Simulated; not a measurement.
# Ga14Cs2, PBE: a self-consistent calculation at fixed positions

Program: an electronic-structure code (development build), plane waves with its own PAW datasets. The cell is strained, with displaced atoms. It was generated, and needn't be a real material.

## Input

Lengths are in Å, energies in eV and positions fractional. Keys for the starting density, mixing and convergence are left out.

```yaml
crystal:
  lattice:
    - [6.465551, -0.023746, 0.038106]
    - [-3.25334, 5.579688, 0.014108]
    - [-3.183902, 1.923811, 9.292521]
  atoms:
    - { symbol: Ga, position: [0.454537, 0.539537, 0.380123] }
    - { symbol: Ga, position: [0.539276, 0.463333, 0.614689] }
    - { symbol: Ga, position: [0.210792, 0.776556, 0.23215] }
    - { symbol: Ga, position: [0.210783, 0.197608, 0.231448] }
    - { symbol: Ga, position: [0.801596, 0.787051, 0.2318] }
    - { symbol: Ga, position: [0.781646, 0.213213, 0.771507] }
    - { symbol: Ga, position: [0.208997, 0.226352, 0.767518] }
    - { symbol: Ga, position: [0.782364, 0.795183, 0.768874] }
    - { symbol: Ga, position: [0.810891, 0.186414, 0.052113] }
    - { symbol: Ga, position: [0.812436, 0.572538, 0.049514] }
    - { symbol: Ga, position: [0.422255, 0.185324, 0.05027] }
    - { symbol: Ga, position: [0.190564, 0.803659, 0.946584] }
    - { symbol: Ga, position: [0.56983, 0.806098, 0.945263] }
    - { symbol: Ga, position: [0.181448, 0.415894, 0.951253] }
    - { symbol: Cs, position: [0.809175, 0.198337, 0.414861] }
    - { symbol: Cs, position: [0.190736, 0.802727, 0.584244] }
kpoints:
  mp_grid: { grid: [4, 4, 2], shift: [0.5, 0.0, 0.0] }
magnetization:
  spin_polarized: false
scf:
  occupations: { method: fermi_dirac }
  lower_state_search: "off"
hamiltonian:
  pseudopotentials: { kind: paw }
  xc: pbe
basis:
  ecutwfc: 420
```

## Result

- Free energy: -64304.1339 eV per cell, -4019.0084 eV per atom (its zero depends on the PAW datasets)
- Energy extrapolated to zero smearing: -64304.0925 eV per cell
- Valence electrons: 200
- k-points at the start of the run: 16
- Spin: not polarised

Electrons near each atom are the smooth valence density's integral over a sphere (radii in Å: Ga 1.40, Cs 1.40). The spheres may overlap, only waves up to 11 Å⁻¹ are summed, and the values aren't ionic charges.

| Atom | Electrons |
|---|---|
| Ga 1 | 12.28 |
| Ga 2 | 12.27 |
| Ga 3 | 12.12 |
| Ga 4 | 12.15 |
| Ga 5 | 12.12 |
| Ga 6 | 12.11 |
| Ga 7 | 12.09 |
| Ga 8 | 12.11 |
| Ga 9 | 12.35 |
| Ga 10 | 12.32 |
| Ga 11 | 12.32 |
| Ga 12 | 12.29 |
| Ga 13 | 12.34 |
| Ga 14 | 12.37 |
| Cs 15 | 6.75 |
| Cs 16 | 6.76 |

Long-wave Fourier components of the smooth valence density, as its integral over the cell times exp(-iG·r), in electrons:

| h k l | d, Å | Re | Im |
|---|---|---|---|
| 0 0 1 | 9.300 | 47.4 | 0.00 |
| 1 -1 -1 | 5.495 | -5.19 | 0.35 |
| 1 0 0 | 5.482 | -3.78 | -0.78 |
| 0 1 0 | 5.447 | -6.00 | 0.06 |
| 1 -1 0 | 5.212 | 22.2 | 1.43 |
| 0 1 1 | 5.192 | 21.6 | -1.18 |
| 1 0 -1 | 5.146 | 22.5 | 1.98 |
| 0 0 2 | 4.650 | -4.26 | 1.07 |
| 1 0 1 | 4.389 | 0.78 | -1.50 |
| 1 -1 -2 | 4.362 | 1.51 | 0.47 |
| 0 1 -1 | 4.326 | 1.09 | -0.07 |
| 0 1 2 | 3.965 | -27.7 | -1.22 |
| 1 -1 1 | 3.964 | -26.9 | 0.31 |
| 1 0 -2 | 3.911 | -26.7 | 0.45 |

This state isn't known to be the ground state.
